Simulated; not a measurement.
# MoTb, a composed functional: a self-consistent calculation at fixed positions

Program: an electronic-structure code (development build), plane waves with its own PAW datasets. The cell is a known structure type with other elements put in, then strained and with its atoms displaced. It was generated, and needn't be a real material.

## Input

Lengths are in Å, energies in eV and positions fractional. Keys for the starting density, mixing and convergence are left out.

```yaml
crystal:
  lattice:
    - [-0.016074, 2.659126, 2.65018]
    - [2.609329, -0.012171, 2.646278]
    - [2.606528, 2.652423, -0.009371]
  atoms:
    - { symbol: Mo, position: [0.491567, 0.520981, 0.474119], spin: 2.0 }
    - { symbol: Tb, position: [0.992589, 0.018551, 0.975557], spin: 6.0 }
kpoints:
  mp_grid: { grid: [4, 4, 4], shift: [0, 0, 0] }
magnetization:
  spin_polarized: true
scf:
  occupations: { method: fermi_dirac }
hamiltonian:
  pseudopotentials: { kind: paw }
  xc:
    exchange: hjs_pbesol
    correlation: pbesol
    exx: { coeff: 0.301, omega: 0.253 }
basis:
  ecutwfc: 420
```

## Result

The hybrid ran on the mesh above. Its free energy and density were then corrected to a 6×6×6 mesh, by adding the change that a PBEsol run showed between the two meshes.

- Free energy: -14788.4040 eV per cell, -7394.2020 eV per atom (its zero depends on the PAW datasets)
- Valence electrons: 33
- k-points at the start of the run: 36
- Spin: collinear
- Total spin moment of the cell: about 6.1 μB

Electrons near each atom are the smooth valence density's integral over a sphere (radii in Å: Mo 1.40, Tb 1.40). The spheres may overlap, only waves up to 11 Å⁻¹ are summed, and the values aren't ionic charges. The spin moments are the program's own, from other spheres that don't overlap.

| Atom | Electrons | Spin moment, μB |
|---|---|---|
| Mo 1 | 13.05 | -0.23 |
| Tb 2 | 17.44 | 6.07 |

Long-wave Fourier components of the smooth valence density, as its integral over the cell times exp(-iG·r), in electrons:

| h k l | d, Å | Re | Im |
|---|---|---|---|
| 1 0 0 | 3.063 | 3.78 | 0.12 |
| 0 1 0 | 3.057 | 3.77 | -0.32 |
| 0 0 1 | 3.052 | 3.74 | 0.51 |
| 1 1 1 | 3.038 | 3.75 | 0.31 |
| 1 0 1 | 2.662 | 16.8 | 3.51 |
| 1 1 0 | 2.653 | 17.0 | -1.25 |
| 0 1 1 | 2.616 | 16.8 | 0.58 |
| 0 1 -1 | 1.881 | 10.3 | -2.96 |
| 2 1 1 | 1.877 | 10.7 | 1.42 |
| 1 -1 0 | 1.873 | 10.5 | 1.82 |
| 1 0 -1 | 1.867 | 10.6 | -1.15 |
| 1 1 2 | 1.859 | 10.3 | 2.52 |
| 1 2 1 | 1.858 | 10.5 | -0.41 |
| 1 -1 1 | 1.605 | 2.46 | 0.72 |

A later search on this cell and these settings reached a lower state, so the state above isn't the ground state. An open f shell has many self-consistent states, and a run often ends in a higher one.
